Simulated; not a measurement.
# Ga2Sn2La3, PBE: a self-consistent calculation at fixed positions

Program: an electronic-structure code (development build), plane waves with its own PAW datasets. The cell is a known structure type with other elements put in, then strained and with its atoms displaced. It was generated, and needn't be a real material.

## Input

Lengths are in Å, energies in eV and positions fractional. Keys for the starting density, mixing and convergence are left out.

```yaml
crystal:
  lattice:
    - [0.008415, -0.014726, 5.064611]
    - [4.433674, -0.041866, 0.007392]
    - [2.118609, 9.987551, -2.557658]
  atoms:
    - { symbol: Ga, position: [0.450449, 0.084307, 0.855099] }
    - { symbol: Ga, position: [0.556307, 0.986371, 0.126329] }
    - { symbol: Sn, position: [0.366873, 0.644591, 0.727978] }
    - { symbol: Sn, position: [0.634789, 0.343101, 0.272637] }
    - { symbol: La, position: [0.031711, 0.497518, 0.992619] }
    - { symbol: La, position: [0.193084, 0.779272, 0.370151] }
    - { symbol: La, position: [0.80055, 0.191629, 0.643904] }
kpoints:
  mp_grid: { grid: [4, 4, 2], shift: [0.0, 0.5, 0.0] }
magnetization:
  spin_polarized: false
scf:
  occupations: { method: fermi_dirac }
  lower_state_search: "off"
hamiltonian:
  pseudopotentials: { kind: paw }
  xc: pbe
basis:
  ecutwfc: 420
```

## Result

- Free energy: -38368.5581 eV per cell, -5481.2226 eV per atom (its zero depends on the PAW datasets)
- Energy extrapolated to zero smearing: -38368.4629 eV per cell
- Valence electrons: 87
- k-points at the start of the run: 16
- Spin: not polarised

Electrons near each atom are the smooth valence density's integral over a sphere (radii in Å: Ga 1.40, Sn 1.40, La 1.40). The spheres may overlap, only waves up to 11 Å⁻¹ are summed, and the values aren't ionic charges.

| Atom | Electrons |
|---|---|
| Ga 1 | 12.12 |
| Ga 2 | 12.07 |
| Sn 3 | 12.40 |
| Sn 4 | 12.36 |
| La 5 | 8.10 |
| La 6 | 8.10 |
| La 7 | 8.15 |

Long-wave Fourier components of the smooth valence density, as its integral over the cell times exp(-iG·r), in electrons:

| h k l | d, Å | Re | Im |
|---|---|---|---|
| 0 0 1 | 10.000 | 9.73 | 1.99 |
| 0 0 2 | 5.000 | -19.6 | 0.59 |
| 1 0 -1 | 4.916 | -19.6 | 0.27 |
| 1 0 0 | 4.903 | -24.2 | -0.79 |
| 0 1 0 | 4.345 | 4.78 | -4.80 |
| 0 1 1 | 4.311 | 3.65 | -3.60 |
| 1 0 -2 | 4.044 | 7.16 | -2.49 |
| 1 0 1 | 4.022 | 3.79 | -1.07 |
| 0 1 -1 | 3.724 | 9.86 | -2.73 |
| 0 1 2 | 3.660 | 2.89 | -0.45 |
| 1 1 0 | 3.341 | 3.74 | 7.11 |
| 0 0 3 | 3.333 | 4.00 | -3.22 |
| 1 -1 -1 | 3.330 | 3.67 | -2.42 |
| 1 1 -1 | 3.186 | -26.5 | 3.70 |

This state isn't known to be the ground state.
